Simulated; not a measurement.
# Tl4Mo2O8, PBE: a self-consistent calculation at fixed positions

Program: an electronic-structure code (development build), plane waves with its own PAW datasets. The cell is strained, with displaced atoms. It was generated, and needn't be a real material.

## Input

Lengths are in Å, energies in eV and positions fractional. Keys for the starting density, mixing and convergence are left out.

```yaml
crystal:
  lattice:
    - [5.185945, 3.208395, 0.074214]
    - [5.237447, -3.293177, 0.002643]
    - [0.086864, -0.090818, -7.944742]
  atoms:
    - { symbol: Tl, position: [0.994833, 0.012577, 0.988773] }
    - { symbol: Tl, position: [0.071747, 0.943063, 0.509593] }
    - { symbol: Tl, position: [0.353296, 0.32233, 0.82441] }
    - { symbol: Tl, position: [0.677388, 0.662908, 0.170603] }
    - { symbol: Mo, position: [0.683357, 0.647028, 0.690003] }
    - { symbol: Mo, position: [0.349882, 0.311343, 0.313343] }
    - { symbol: O, position: [0.639283, 0.7653, 0.482094] }
    - { symbol: O, position: [0.27383, 0.339705, 0.522456] }
    - { symbol: O, position: [0.823488, 0.298988, 0.724467] }
    - { symbol: O, position: [0.672152, 0.181064, 0.279501] }
    - { symbol: O, position: [0.890013, 0.72575, 0.792628] }
    - { symbol: O, position: [0.279029, 0.111609, 0.211441] }
    - { symbol: O, position: [0.420987, 0.760806, 0.803785] }
    - { symbol: O, position: [0.229052, 0.594485, 0.197243] }
kpoints:
  mp_grid: { grid: [4, 3, 3], shift: [0.5, 0.5, 0.5] }
magnetization:
  spin_polarized: false
scf:
  occupations: { method: fermi_dirac }
  lower_state_search: "off"
hamiltonian:
  pseudopotentials: { kind: paw }
  xc: pbe
basis:
  ecutwfc: 420
```

## Result

- Free energy: -60229.3760 eV per cell, -4302.0983 eV per atom (its zero depends on the PAW datasets)
- Energy extrapolated to zero smearing: -60229.3760 eV per cell
- Valence electrons: 128
- k-points at the start of the run: 18
- Spin: not polarised

Electrons near each atom are the smooth valence density's integral over a sphere (radii in Å: Tl 1.40, Mo 1.40, O 0.95). The spheres may overlap, only waves up to 11 Å⁻¹ are summed, and the values aren't ionic charges.

| Atom | Electrons |
|---|---|
| Tl 1 | 11.15 |
| Tl 2 | 11.11 |
| Tl 3 | 11.14 |
| Tl 4 | 11.11 |
| Mo 5 | 14.38 |
| Mo 6 | 14.72 |
| O 7 | 5.70 |
| O 8 | 5.78 |
| O 9 | 5.57 |
| O 10 | 5.67 |
| O 11 | 5.73 |
| O 12 | 5.80 |
| O 13 | 5.76 |
| O 14 | 5.66 |

Long-wave Fourier components of the smooth valence density, as its integral over the cell times exp(-iG·r), in electrons:

| h k l | d, Å | Re | Im |
|---|---|---|---|
| 0 0 1 | 7.944 | -5.41 | 1.87 |
| 0 1 0 | 5.555 | -3.36 | 1.90 |
| 1 0 0 | 5.476 | -7.54 | -3.41 |
| 1 1 0 | 5.211 | -5.78 | 0.02 |
| 0 1 1 | 4.598 | -9.24 | -4.07 |
| 1 0 -1 | 4.545 | 15.8 | -4.89 |
| 0 1 -1 | 4.508 | 12.4 | 5.68 |
| 1 0 1 | 4.473 | -7.74 | 7.78 |
| 1 1 1 | 4.364 | 17.3 | 2.52 |
| 1 1 -1 | 4.351 | -5.02 | -2.96 |
| 0 0 2 | 3.972 | -22.8 | 0.34 |
| 0 1 2 | 3.263 | 35.9 | 9.65 |
| 1 -1 0 | 3.250 | 40.5 | -5.50 |
| 1 0 -2 | 3.242 | 8.78 | -1.32 |

This state isn't known to be the ground state.
